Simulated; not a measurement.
# As2O6Ba6B2, r2SCAN: a self-consistent calculation at fixed positions

Program: an electronic-structure code (development build), plane waves with its own PAW datasets. The cell is a slab in vacuum. It was generated, and needn't be a real material.

## Input

Lengths are in Å, energies in eV and positions fractional. Keys for the starting density, mixing and convergence are left out.

```yaml
crystal:
  lattice:
    - [13.627185, 0.0, 0.0]
    - [-0.020083, 5.477812, 0.0]
    - [0.0, 0.0, 20.68683116]
  atoms:
    - { symbol: As, position: [0.996072, 0.595705, 0.58911058] }
    - { symbol: As, position: [0.50664, 0.598047, 0.57789674] }
    - { symbol: O, position: [0.247132, 0.108459, 0.58329733] }
    - { symbol: O, position: [0.749551, 0.347544, 0.46136928] }
    - { symbol: O, position: [0.248606, 0.807595, 0.45712399] }
    - { symbol: O, position: [0.750017, 0.113204, 0.56614241] }
    - { symbol: O, position: [0.254103, 0.377312, 0.45919234] }
    - { symbol: O, position: [0.744581, 0.871213, 0.46174519] }
    - { symbol: Ba, position: [0.09563, 0.068414, 0.4954544] }
    - { symbol: Ba, position: [0.610782, 0.621971, 0.42039496] }
    - { symbol: Ba, position: [0.408349, 0.091715, 0.49567076] }
    - { symbol: Ba, position: [0.888935, 0.608869, 0.41088942] }
    - { symbol: B, position: [0.757077, 0.120826, 0.50589136] }
    - { symbol: B, position: [0.240675, 0.606829, 0.41345397] }
    - { symbol: Ba, position: [0.243038, 0.625836, 0.56407657] }
    - { symbol: Ba, position: [0.745718, 0.614909, 0.58052143] }
kpoints:
  mp_grid: { grid: [2, 4, 1], shift: [0.5, 0.0, 0.0] }
magnetization:
  spin_polarized: false
scf:
  occupations: { method: fermi_dirac }
  lower_state_search: "off"
hamiltonian:
  pseudopotentials: { kind: paw }
  xc: r2scan
efield:
  axis: 3
  dipole_correction: true
basis:
  ecutwfc: 500
```

## Result

- Free energy: -49249.3459 eV per cell, -3078.0841 eV per atom (its zero depends on the PAW datasets)
- Energy extrapolated to zero smearing: -49249.1092 eV per cell
- Valence electrons: 132
- k-points at the start of the run: 4
- Spin: not polarised

Electrons near each atom are the smooth valence density's integral over a sphere (radii in Å: As 1.40, O 0.95, Ba 1.40, B 1.15). The spheres may overlap, only waves up to 11 Å⁻¹ are summed, and the values aren't ionic charges.

| Atom | Electrons |
|---|---|
| As 1 | 13.77 |
| As 2 | 13.84 |
| O 3 | 5.49 |
| O 4 | 5.73 |
| O 5 | 5.82 |
| O 6 | 5.95 |
| O 7 | 5.67 |
| O 8 | 5.70 |
| Ba 9 | 7.34 |
| Ba 10 | 7.38 |
| Ba 11 | 7.32 |
| Ba 12 | 7.32 |
| B 13 | 4.57 |
| B 14 | 3.35 |
| Ba 15 | 7.42 |
| Ba 16 | 7.34 |

Long-wave Fourier components of the smooth valence density, as its integral over the cell times exp(-iG·r), in electrons:

| h k l | d, Å | Re | Im |
|---|---|---|---|
| 0 0 1 | 20.687 | -119 | 11.3 |
| 1 0 0 | 13.627 | 0.13 | 2.18 |
| 1 0 1 | 11.380 | 3.65 | -0.35 |
| 1 0 -1 | 11.380 | -2.33 | -1.54 |
| 0 0 2 | 10.343 | 83.7 | -18.9 |
| 1 0 2 | 8.239 | -7.16 | -2.84 |
| 1 0 -2 | 8.239 | 2.18 | -1.30 |
| 0 0 3 | 6.896 | -39.6 | 19.5 |
| 2 0 0 | 6.814 | -19.3 | -2.36 |
| 2 0 1 | 6.472 | 20.0 | 10.3 |
| 2 0 -1 | 6.472 | 18.4 | -5.66 |
| 1 0 3 | 6.153 | 8.61 | 5.61 |
| 1 0 -3 | 6.153 | -0.43 | 5.07 |
| 2 0 2 | 5.690 | -19.8 | -16.1 |

This state isn't known to be the ground state.
